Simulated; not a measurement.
# Co5Dy, PBE: a self-consistent calculation at fixed positions

Program: an electronic-structure code (development build), plane waves with its own PAW datasets. The cell is a slab in vacuum. It was generated, and needn't be a real material.

## Input

Lengths are in Å, energies in eV and positions fractional. Keys for the starting density, mixing and convergence are left out.

```yaml
crystal:
  lattice:
    - [3.973145, 0.0, 0.0]
    - [-0.004888, 4.836413, 0.0]
    - [0.0, 0.0, 19.79920737]
  atoms:
    - { symbol: Co, position: [0.510201, 0.324996, 0.53457437] }
    - { symbol: Co, position: [0.516886, 0.820795, 0.53185047] }
    - { symbol: Co, position: [0.497939, 0.581508, 0.42931012] }
    - { symbol: Co, position: [0.01046, 0.571194, 0.49923479] }
    - { symbol: Co, position: [0.013799, 0.087802, 0.57068989] }
    - { symbol: Dy, position: [0.007459, 0.092981, 0.4300569] }
  symmetry: { detect: false, time_reversal: true }
kpoints:
  mp_grid: { grid: [5, 4, 1], shift: [0.5, 0.0, 0.0] }
magnetization:
  spin_polarized: true
scf:
  occupations: { method: fermi_dirac }
  lower_state_search: "off"
hamiltonian:
  pseudopotentials: { kind: paw }
  xc: pbe
efield:
  axis: 3
  dipole_correction: true
basis:
  ecutwfc: 420
```

## Result

- Free energy: -36232.2430 eV per cell, -6038.7072 eV per atom (its zero depends on the PAW datasets)
- Energy extrapolated to zero smearing: -36232.0384 eV per cell
- Valence electrons: 105
- k-points at the start of the run: 11
- Spin: collinear
- Total spin moment of the cell: about 13.1 μB

Electrons near each atom are the smooth valence density's integral over a sphere (radii in Å: Co 1.39, Dy 1.40). The spheres may overlap, only waves up to 11 Å⁻¹ are summed, and the values aren't ionic charges. The spin moments are the program's own, from other spheres that don't overlap.

| Atom | Electrons | Spin moment, μB |
|---|---|---|
| Co 1 | 16.78 | 1.74 |
| Co 2 | 16.75 | 1.75 |
| Co 3 | 16.53 | 1.66 |
| Co 4 | 16.87 | 1.56 |
| Co 5 | 16.39 | 1.94 |
| Dy 6 | 17.86 | 4.57 |

Long-wave Fourier components of the smooth valence density, as its integral over the cell times exp(-iG·r), in electrons:

| h k l | d, Å | Re | Im |
|---|---|---|---|
| 0 0 1 | 19.799 | -98.2 | -1.45 |
| 0 0 2 | 9.900 | 79.5 | 1.36 |
| 0 0 3 | 6.600 | -53.6 | 1.08 |
| 0 0 4 | 4.950 | 26.3 | -5.74 |
| 0 1 0 | 4.836 | -0.85 | -2.70 |
| 0 1 1 | 4.698 | 4.97 | 6.98 |
| 0 1 -1 | 4.698 | -0.93 | -3.46 |
| 0 1 2 | 4.346 | -10.5 | -8.47 |
| 0 1 -2 | 4.346 | 0.05 | 10.1 |
| 1 0 0 | 3.973 | 0.63 | -0.63 |
| 0 0 5 | 3.960 | -2.74 | 11.8 |
| 0 1 3 | 3.901 | 16.0 | 7.01 |
| 0 1 -3 | 3.901 | 3.09 | -15.7 |
| 1 0 1 | 3.896 | -0.21 | 0.37 |

This state isn't known to be the ground state. An open f shell has many self-consistent states, and a run often ends in a higher one.
